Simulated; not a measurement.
# O2S2CH, HSE06: a self-consistent calculation at fixed positions

Program: an electronic-structure code (development build), plane waves with its own PAW datasets. The system is an isolated atom, molecule or cluster in a periodic box.

## Input

Lengths are in Å, energies in eV and positions fractional. Keys for the starting density, mixing and convergence are left out.

```yaml
crystal:
  lattice:
    - [11.503063, 0.0, 0.0]
    - [0.0, 13.832702, 0.0]
    - [0.0, 0.0, 11.785414]
  atoms:
    - { symbol: O, position: [0.499622734, 0.650371207, 0.572631953], spin: 1.0 }
    - { symbol: S, position: [0.56689798, 0.60654845, 0.450053741] }
    - { symbol: O, position: [0.459285066, 0.525584963, 0.414923778] }
    - { symbol: C, position: [0.467565745, 0.452451522, 0.498756505] }
    - { symbol: S, position: [0.51865283, 0.349628793, 0.462166875] }
    - { symbol: H, position: [0.43310202, 0.463077787, 0.585076222] }
kpoints:
  mp_grid: { grid: [1, 1, 1], shift: [0, 0, 0] }
magnetization:
  spin_polarized: true
scf:
  occupations: { method: fermi_dirac }
hamiltonian:
  pseudopotentials: { kind: paw }
  xc: hse06
basis:
  ecutwfc: 420
```

## Result

- Free energy: -3200.3425 eV per cell, -533.3904 eV per atom (its zero depends on the PAW datasets)
- Energy extrapolated to zero smearing: -3200.3425 eV per cell
- Valence electrons: 29
- k-points at the start of the run: 1
- Spin: collinear
- Total spin moment of the cell: about 1.0 μB

Electrons near each atom are the smooth valence density's integral over a sphere (radii in Å: O 0.95, S 1.32, C 1.06, H 0.66). The spheres may overlap, only waves up to 11 Å⁻¹ are summed, and the values aren't ionic charges. The spin moments are the program's own, from other spheres that don't overlap.

| Atom | Electrons | Spin moment, μB |
|---|---|---|
| O 1 | 5.43 | 0.51 |
| S 2 | 5.65 | 0.12 |
| O 3 | 5.84 | 0.01 |
| C 4 | 4.52 | 0.00 |
| S 5 | 5.65 | 0.00 |
| H 6 | 0.85 | 0.00 |

Long-wave Fourier components of the smooth valence density, as its integral over the cell times exp(-iG·r), in electrons:

| h k l | d, Å | Re | Im |
|---|---|---|---|
| 0 1 0 | 13.833 | -21.7 | 3.24 |
| 0 0 1 | 11.785 | -25.8 | -2.95 |
| 1 0 0 | 11.503 | -27.0 | 0.22 |
| 0 1 1 | 8.971 | 17.7 | 0.45 |
| 0 1 -1 | 8.971 | 21.0 | -5.66 |
| 1 1 0 | 8.845 | 19.4 | -2.49 |
| 1 -1 0 | 8.845 | 21.0 | 3.46 |
| 1 0 1 | 8.232 | 24.2 | 2.32 |
| 1 0 -1 | 8.232 | 23.8 | -2.84 |
| 1 1 1 | 7.074 | -15.5 | -0.65 |
| 1 1 -1 | 7.074 | -18.9 | 4.67 |
| 1 -1 1 | 7.074 | -20.3 | -5.59 |
| 1 -1 -1 | 7.074 | -17.0 | 0.10 |
| 0 2 0 | 6.916 | 6.71 | -4.72 |

This state isn't known to be the ground state.
